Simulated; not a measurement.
# O, a composed functional: a self-consistent calculation at fixed positions

Program: an electronic-structure code (development build), plane waves with its own PAW datasets. The system is an isolated atom, molecule or cluster in a periodic box.

## Input

Lengths are in Å, energies in eV and positions fractional. Keys for the starting density, mixing and convergence are left out.

```yaml
crystal:
  lattice:
    - [9.432234, 0.0, 0.0]
    - [0.0, 11.099269, 0.0]
    - [0.0, 0.0, 10.287706]
  atoms:
    - { symbol: O, position: [0.948214, 0.352625, 0.949446] }
kpoints:
  mp_grid: { grid: [1, 1, 1], shift: [0.0, 0.0, 0.0] }
magnetization:
  spin_polarized: false
scf:
  occupations: { method: fermi_dirac, width: 0.0963 }
  lower_state_search: "off"
hamiltonian:
  pseudopotentials: { kind: paw }
  xc: { exchange: r2scan, correlation: pbesol }
basis:
  ecutwfc: 500
```

## Result

- Free energy: -561.6250 eV per cell, -561.6250 eV per atom (its zero depends on the PAW datasets)
- Energy extrapolated to zero smearing: -561.4411 eV per cell
- Valence electrons: 6
- k-points at the start of the run: 1
- Spin: not polarised

Electrons near each atom are the smooth valence density's integral over a sphere (radii in Å: O 0.95). The spheres may overlap, only waves up to 11 Å⁻¹ are summed, and the values aren't ionic charges.

| Atom | Electrons |
|---|---|
| O 1 | 5.03 |

Long-wave Fourier components of the smooth valence density, as its integral over the cell times exp(-iG·r), in electrons:

| h k l | d, Å | Re | Im |
|---|---|---|---|
| 0 1 0 | 11.099 | -3.51 | -4.66 |
| 0 0 1 | 10.288 | 5.52 | 1.81 |
| 1 0 0 | 9.432 | 5.47 | 1.84 |
| 0 1 1 | 7.545 | -1.81 | -5.35 |
| 0 1 -1 | 7.545 | -4.63 | -3.23 |
| 1 1 0 | 7.188 | -1.76 | -5.33 |
| 1 -1 0 | 7.188 | -4.63 | 3.17 |
| 1 0 1 | 6.952 | 4.47 | 3.35 |
| 1 0 -1 | 6.952 | 5.58 | 0.04 |
| 1 1 1 | 5.892 | -0.01 | -5.44 |
| 1 1 -1 | 5.892 | -3.23 | -4.37 |
| 1 -1 1 | 5.892 | -5.22 | 1.52 |
| 1 -1 -1 | 5.892 | -3.30 | 4.32 |
| 0 2 0 | 5.550 | -1.49 | 5.16 |

This state isn't known to be the ground state.
